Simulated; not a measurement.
# Sc6Os2C8P, PBE: a self-consistent calculation at fixed positions

Program: an electronic-structure code (development build), plane waves with its own PAW datasets. The cell is a crystal's, with a point defect. It was generated, and needn't be a real material.

## Input

Lengths are in Å, energies in eV and positions fractional. Keys for the starting density, mixing and convergence are left out.

```yaml
crystal:
  lattice:
    - [-0.061926, 4.672891, 0.074453]
    - [6.579626, -2.424767, -0.108003]
    - [1.841393, -0.130503, -6.235476]
  atoms:
    - { symbol: Sc, position: [0.495094, 0.000971, 0.999638] }
    - { symbol: Sc, position: [0.501448, 0.001889, 0.501328] }
    - { symbol: Sc, position: [0.187613, 0.376368, 0.906604] }
    - { symbol: Sc, position: [0.813605, 0.619314, 0.095537] }
    - { symbol: Sc, position: [0.193499, 0.387861, 0.398211] }
    - { symbol: Sc, position: [0.804238, 0.616829, 0.597] }
    - { symbol: Os, position: [0.007985, 0.00229, 0.736878] }
    - { symbol: Os, position: [0.998771, 0.993715, 0.26136] }
    - { symbol: C, position: [0.788164, 0.256016, 0.682998] }
    - { symbol: C, position: [0.535837, 0.749056, 0.313239] }
    - { symbol: C, position: [0.213787, 0.739885, 0.319034] }
    - { symbol: C, position: [0.467062, 0.256562, 0.681243] }
    - { symbol: C, position: [0.541789, 0.745204, 0.812267] }
    - { symbol: C, position: [0.794535, 0.263586, 0.185598] }
    - { symbol: C, position: [0.466028, 0.256197, 0.189158] }
    - { symbol: C, position: [0.212792, 0.74016, 0.818461] }
    - { symbol: P, position: [0.351557, 0.642234, 0.603964] }
kpoints:
  mp_grid: { grid: [4, 3, 3], shift: [0.5, 0.5, 0.0] }
magnetization:
  spin_polarized: false
scf:
  occupations: { method: fermi_dirac }
  lower_state_search: "off"
hamiltonian:
  pseudopotentials: { kind: paw }
  xc: pbe
basis:
  ecutwfc: 420
```

## Result

- Free energy: -38348.3922 eV per cell, -2255.7878 eV per atom (its zero depends on the PAW datasets)
- Energy extrapolated to zero smearing: -38348.2931 eV per cell
- Valence electrons: 135
- k-points at the start of the run: 18
- Spin: not polarised

Electrons near each atom are the smooth valence density's integral over a sphere (radii in Å: Sc 1.40, Os 1.40, C 1.06, P 1.39). The spheres may overlap, only waves up to 11 Å⁻¹ are summed, and the values aren't ionic charges.

| Atom | Electrons |
|---|---|
| Sc 1 | 9.94 |
| Sc 2 | 10.33 |
| Sc 3 | 10.12 |
| Sc 4 | 9.85 |
| Sc 5 | 10.01 |
| Sc 6 | 10.30 |
| Os 7 | 15.01 |
| Os 8 | 14.99 |
| C 9 | 3.99 |
| C 10 | 4.23 |
| C 11 | 4.19 |
| C 12 | 4.02 |
| C 13 | 4.27 |
| C 14 | 3.97 |
| C 15 | 3.98 |
| C 16 | 4.12 |
| P 17 | 6.59 |

Long-wave Fourier components of the smooth valence density, as its integral over the cell times exp(-iG·r), in electrons:

| h k l | d, Å | Re | Im |
|---|---|---|---|
| 0 1 0 | 6.260 | 15.1 | 3.21 |
| 0 0 1 | 6.213 | -5.21 | 2.08 |
| 0 1 1 | 5.245 | -1.20 | -3.27 |
| 1 -1 0 | 4.399 | 9.90 | 2.03 |
| 1 0 0 | 4.352 | 8.90 | -2.99 |
| 0 1 -1 | 3.878 | 0.44 | -1.35 |
| 1 -1 -1 | 3.840 | 0.19 | -2.07 |
| 1 0 1 | 3.691 | 1.70 | -0.09 |
| 1 0 -1 | 3.451 | -0.78 | 2.13 |
| 1 -1 1 | 3.383 | -1.98 | -1.90 |
| 0 2 1 | 3.197 | 0.86 | 1.35 |
| 0 1 2 | 3.178 | -8.11 | 1.30 |
| 1 -2 0 | 3.137 | -7.98 | -2.17 |
| 0 2 0 | 3.130 | 14.6 | -1.48 |

This state isn't known to be the ground state.
